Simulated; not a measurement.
# I4C2H4, a composed functional: a self-consistent calculation at fixed positions

Program: an electronic-structure code (development build), plane waves with its own PAW datasets. The cell is strained, with displaced atoms. It was generated, and needn't be a real material.

## Input

Lengths are in Å, energies in eV and positions fractional. Keys for the starting density, mixing and convergence are left out.

```yaml
crystal:
  lattice:
    - [-0.014562, -6.444118, 2.3383]
    - [3.624175, 0.011797, 2.348115]
    - [-3.626848, 0.004039, 7.048478]
  atoms:
    - { symbol: I, position: [0.727057, 0.709064, 0.689985] }
    - { symbol: I, position: [0.727504, 0.199488, 0.197538] }
    - { symbol: I, position: [0.274373, 0.051442, 0.056727] }
    - { symbol: I, position: [0.271702, 0.548191, 0.55841] }
    - { symbol: C, position: [0.994617, 0.489555, 0.505666] }
    - { symbol: C, position: [0.004873, 0.001886, 0.996687] }
    - { symbol: H, position: [0.002606, 0.607266, 0.370541] }
    - { symbol: H, position: [0.007774, 0.099703, 0.883391] }
    - { symbol: H, position: [0.000948, 0.25747, 0.495733] }
    - { symbol: H, position: [0.998447, 0.772995, 0.984938] }
kpoints:
  mp_grid: { grid: [3, 4, 3], shift: [0.5, 0.5, 0.0] }
magnetization:
  spin_polarized: false
scf:
  occupations: { method: fermi_dirac }
  lower_state_search: "off"
hamiltonian:
  pseudopotentials: { kind: paw }
  xc: { exchange: rpbe, correlation: lyp }
basis:
  ecutwfc: 420
```

## Result

- Free energy: -30638.1042 eV per cell, -3063.8104 eV per atom (its zero depends on the PAW datasets)
- Energy extrapolated to zero smearing: -30638.1042 eV per cell
- Valence electrons: 80
- k-points at the start of the run: 18
- Spin: not polarised

Electrons near each atom are the smooth valence density's integral over a sphere (radii in Å: I 1.40, C 1.06, H 0.66). The spheres may overlap, only waves up to 11 Å⁻¹ are summed, and the values aren't ionic charges.

| Atom | Electrons |
|---|---|
| I 1 | 15.16 |
| I 2 | 15.12 |
| I 3 | 15.17 |
| I 4 | 15.15 |
| C 5 | 4.28 |
| C 6 | 4.44 |
| H 7 | 0.84 |
| H 8 | 1.09 |
| H 9 | 1.00 |
| H 10 | 0.99 |

Long-wave Fourier components of the smooth valence density, as its integral over the cell times exp(-iG·r), in electrons:

| h k l | d, Å | Re | Im |
|---|---|---|---|
| 0 0 1 | 7.544 | -0.57 | 0.10 |
| 1 0 0 | 6.448 | 1.98 | -0.04 |
| 1 0 1 | 5.811 | 0.34 | -0.62 |
| 1 0 -1 | 4.318 | -0.44 | -1.02 |
| 0 1 0 | 4.242 | 0.76 | -0.24 |
| 1 1 0 | 3.835 | -0.58 | 0.42 |
| 0 1 1 | 3.775 | 6.58 | -27.4 |
| 0 0 2 | 3.772 | 6.83 | -29.7 |
| 1 0 2 | 3.771 | 6.80 | -29.6 |
| 1 1 1 | 3.764 | 6.50 | -31.4 |
| 0 1 -1 | 3.625 | 52.1 | -0.21 |
| 2 0 1 | 3.338 | 0.72 | 0.36 |
| 1 -1 0 | 3.310 | 0.29 | 0.71 |
| 2 0 0 | 3.224 | -33.8 | 0.04 |

This state isn't known to be the ground state.
